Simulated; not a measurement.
# Pd3Tl3Nd3, a composed functional: a self-consistent calculation at fixed positions

Program: an electronic-structure code (development build), plane waves with its own PAW datasets. The cell is strained, with displaced atoms. It was generated, and needn't be a real material.

## Input

Lengths are in Å, energies in eV and positions fractional. Keys for the starting density, mixing and convergence are left out.

```yaml
crystal:
  lattice:
    - [4.142966, 6.81047, -0.413082]
    - [-3.703053, 6.556486, 0.002259]
    - [-0.207511, -0.118503, 3.941982]
  atoms:
    - { symbol: Pd, position: [0.999269, 0.011714, 0.525025] }
    - { symbol: Tl, position: [0.23011, 0.746773, 0.00354] }
    - { symbol: Tl, position: [0.758168, 0.00035, 0.99708] }
    - { symbol: Tl, position: [0.995937, 0.235089, 0.007604] }
    - { symbol: Nd, position: [0.587151, 0.441402, 0.507419] }
    - { symbol: Nd, position: [0.405273, 0.029582, 0.507902] }
    - { symbol: Nd, position: [0.99141, 0.603101, 0.480929] }
    - { symbol: Pd, position: [0.320444, 0.343134, 0.99003] }
    - { symbol: Pd, position: [0.677729, 0.666618, 0.046931] }
kpoints:
  mp_grid: { grid: [3, 3, 5], shift: [0.0, 0.5, 0.5] }
magnetization:
  spin_polarized: false
scf:
  occupations: { method: fermi_dirac, width: 0.0977 }
  lower_state_search: "off"
hamiltonian:
  pseudopotentials: { kind: paw }
  xc: { exchange: { b88: 0.58, slater: 0.42 }, correlation: pbesol }
basis:
  ecutwfc: 420
```

## Result

- Free energy: -76460.6110 eV per cell, -8495.6234 eV per atom (its zero depends on the PAW datasets)
- Energy extrapolated to zero smearing: -76459.7082 eV per cell
- Valence electrons: 135
- k-points at the start of the run: 23
- Spin: not polarised

Electrons near each atom are the smooth valence density's integral over a sphere (radii in Å: Pd 1.40, Tl 1.40, Nd 1.40). The spheres may overlap, only waves up to 11 Å⁻¹ are summed, and the values aren't ionic charges.

| Atom | Electrons |
|---|---|
| Pd 1 | 17.55 |
| Tl 2 | 11.50 |
| Tl 3 | 11.47 |
| Tl 4 | 11.53 |
| Nd 5 | 11.55 |
| Nd 6 | 11.54 |
| Nd 7 | 11.60 |
| Pd 8 | 17.33 |
| Pd 9 | 17.35 |

Long-wave Fourier components of the smooth valence density, as its integral over the cell times exp(-iG·r), in electrons:

| h k l | d, Å | Re | Im |
|---|---|---|---|
| 1 0 0 | 6.919 | 7.47 | 0.53 |
| 1 1 0 | 6.665 | 2.88 | 0.81 |
| 0 1 0 | 6.563 | 2.41 | 0.03 |
| 2 1 0 | 3.966 | 27.0 | -0.17 |
| 0 0 1 | 3.921 | 13.9 | -1.67 |
| 1 -1 0 | 3.901 | 26.1 | 0.20 |
| 1 2 0 | 3.764 | 17.6 | 0.45 |
| 1 0 -1 | 3.601 | -13.1 | -1.86 |
| 1 1 -1 | 3.465 | -7.82 | -1.24 |
| 2 0 0 | 3.459 | 3.10 | 0.32 |
| 0 1 1 | 3.456 | -7.16 | 4.85 |
| 2 2 0 | 3.333 | 8.82 | -4.09 |
| 1 1 1 | 3.300 | -14.5 | 7.00 |
| 0 1 -1 | 3.282 | -16.2 | -3.76 |

This state isn't known to be the ground state.
